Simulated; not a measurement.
# AlH2Sc, RPBE: a self-consistent calculation at fixed positions

Program: an electronic-structure code (development build), plane waves with its own PAW datasets. The cell is a known structure type with other elements put in, then strained and with its atoms displaced. It was generated, and needn't be a real material.

## Input

Lengths are in Å, energies in eV and positions fractional. Keys for the starting density, mixing and convergence are left out.

```yaml
crystal:
  lattice:
    - [0.015526, 2.765406, 2.816282]
    - [2.886828, -0.00884, 2.840648]
    - [2.877611, 2.780555, 0.000376]
  atoms:
    - { symbol: Al, position: [0.017842, 0.974731, 0.008509] }
    - { symbol: H, position: [0.241502, 0.2338, 0.212406] }
    - { symbol: H, position: [0.777687, 0.775344, 0.724781] }
    - { symbol: Sc, position: [0.533924, 0.490185, 0.458669] }
kpoints:
  mp_grid: { grid: [6, 6, 6], shift: [0.0, 0.0, 0.0] }
magnetization:
  spin_polarized: false
scf:
  occupations: { method: cold, width: 0.162 }
  lower_state_search: "off"
hamiltonian:
  pseudopotentials: { kind: paw }
  xc: rpbe
basis:
  ecutwfc: 420
```

## Result

- Free energy: -2711.7360 eV per cell, -677.9340 eV per atom (its zero depends on the PAW datasets)
- Energy extrapolated to zero smearing: -2711.7368 eV per cell
- Valence electrons: 16
- k-points at the start of the run: 112
- Spin: not polarised

Electrons near each atom are the smooth valence density's integral over a sphere (radii in Å: Al 1.40, H 0.66, Sc 1.40). The spheres may overlap, only waves up to 11 Å⁻¹ are summed, and the values aren't ionic charges.

| Atom | Electrons |
|---|---|
| Al 1 | 2.15 |
| H 2 | 0.57 |
| H 3 | 0.57 |
| Sc 4 | 9.66 |

Long-wave Fourier components of the smooth valence density, as its integral over the cell times exp(-iG·r), in electrons:

| h k l | d, Å | Re | Im |
|---|---|---|---|
| 0 1 0 | 3.279 | -5.91 | -0.32 |
| 0 0 1 | 3.266 | -5.79 | -1.80 |
| 1 1 1 | 3.265 | -6.42 | -0.79 |
| 1 0 0 | 3.242 | -5.73 | 1.37 |
| 0 1 1 | 2.874 | 5.01 | 1.79 |
| 1 1 0 | 2.828 | 5.12 | -0.79 |
| 1 0 1 | 2.777 | 4.98 | 0.04 |
| 1 2 1 | 2.025 | 4.72 | 0.74 |
| 1 0 -1 | 2.007 | 4.35 | -2.05 |
| 1 1 2 | 2.000 | 4.41 | 1.69 |
| 1 -1 0 | 1.995 | 4.60 | -1.08 |
| 0 1 -1 | 1.990 | 4.63 | -1.00 |
| 2 1 1 | 1.973 | 4.55 | -0.35 |
| 0 2 1 | 1.730 | -3.42 | -1.29 |

This state isn't known to be the ground state.
